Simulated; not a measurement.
# Ru4Sb4Lu4, BLYP +U: a self-consistent calculation at fixed positions

Program: an electronic-structure code (development build), plane waves with its own PAW datasets. The cell is a known structure type with other elements put in, at an estimated volume. It was generated, and needn't be a real material.

## Input

Lengths are in Å, energies in eV and positions fractional. Keys for the starting density, mixing and convergence are left out.

```yaml
crystal:
  lattice:
    - [7.224165, 0.0, 0.0]
    - [0.0, 4.47791, 0.0]
    - [0.0, 0.0, 7.680472]
  atoms:
    - { symbol: Ru, position: [0.158, 0.25, 0.562] }
    - { symbol: Ru, position: [0.342, 0.75, 0.062] }
    - { symbol: Ru, position: [0.658, 0.25, 0.938] }
    - { symbol: Ru, position: [0.842, 0.75, 0.438] }
    - { symbol: Sb, position: [0.794, 0.25, 0.612] }
    - { symbol: Sb, position: [0.706, 0.75, 0.112] }
    - { symbol: Sb, position: [0.294, 0.25, 0.888] }
    - { symbol: Sb, position: [0.206, 0.75, 0.388] }
    - { symbol: Lu, position: [0.495, 0.25, 0.309] }
    - { symbol: Lu, position: [0.005, 0.75, 0.809] }
    - { symbol: Lu, position: [0.995, 0.25, 0.191] }
    - { symbol: Lu, position: [0.505, 0.75, 0.691] }
kpoints:
  mp_grid: { grid: [3, 4, 3], shift: [0.5, 0.0, 0.0] }
magnetization:
  spin_polarized: false
scf:
  occupations: { method: fermi_dirac }
  lower_state_search: "off"
hamiltonian:
  pseudopotentials: { kind: paw }
  xc: blyp
  hubbard:
    projectors: all-electron-ortho-atomic
    sites: [{ species: Lu, l: f, u_eff: 3.06 }]
basis:
  ecutwfc: 420
```

## Result

- Free energy: -108604.6740 eV per cell, -9050.3895 eV per atom (its zero depends on the PAW datasets)
- Energy extrapolated to zero smearing: -108604.5825 eV per cell
- Valence electrons: 224
- k-points at the start of the run: 12
- Spin: not polarised

Electrons near each atom are the smooth valence density's integral over a sphere (radii in Å: Ru 1.40, Sb 1.40, Lu 1.40). The spheres may overlap, only waves up to 11 Å⁻¹ are summed, and the values aren't ionic charges.

| Atom | Electrons |
|---|---|
| Ru 1 | 15.28 |
| Ru 2 | 15.28 |
| Ru 3 | 15.28 |
| Ru 4 | 15.28 |
| Sb 5 | 13.46 |
| Sb 6 | 13.46 |
| Sb 7 | 13.46 |
| Sb 8 | 13.46 |
| Lu 9 | 22.90 |
| Lu 10 | 22.90 |
| Lu 11 | 22.90 |
| Lu 12 | 22.90 |

Eigenvalues of the Hubbard occupation matrices (for one spin):

- Lu 9 4f: 1.00 1.00 1.00 1.00 1.00 1.00 1.00
- Lu 10 4f: 1.00 1.00 1.00 1.00 1.00 1.00 1.00
- Lu 11 4f: 1.00 1.00 1.00 1.00 1.00 1.00 1.00
- Lu 12 4f: 1.00 1.00 1.00 1.00 1.00 1.00 1.00

Long-wave Fourier components of the smooth valence density, as its integral over the cell times exp(-iG·r), in electrons:

| h k l | d, Å | Re | Im |
|---|---|---|---|
| 1 0 1 | 5.262 | -6.25 | 0.00 |
| 1 0 -1 | 5.262 | -6.25 | 0.00 |
| 0 1 1 | 3.868 | -27.1 | 0.00 |
| 0 1 -1 | 3.868 | 27.1 | 0.00 |
| 0 0 2 | 3.840 | -17.1 | 0.00 |
| 2 0 0 | 3.612 | 22.4 | 0.00 |
| 1 1 1 | 3.410 | 5.67 | 0.00 |
| 1 1 -1 | 3.410 | 5.67 | 0.00 |
| 1 -1 1 | 3.410 | -5.67 | 0.00 |
| 1 -1 -1 | 3.410 | -5.67 | 0.00 |
| 1 0 2 | 3.391 | 13.4 | 0.00 |
| 1 0 -2 | 3.391 | -13.4 | 0.00 |
| 2 0 1 | 3.269 | 5.83 | 0.00 |
| 2 0 -1 | 3.269 | -5.83 | 0.00 |

This state isn't known to be the ground state.
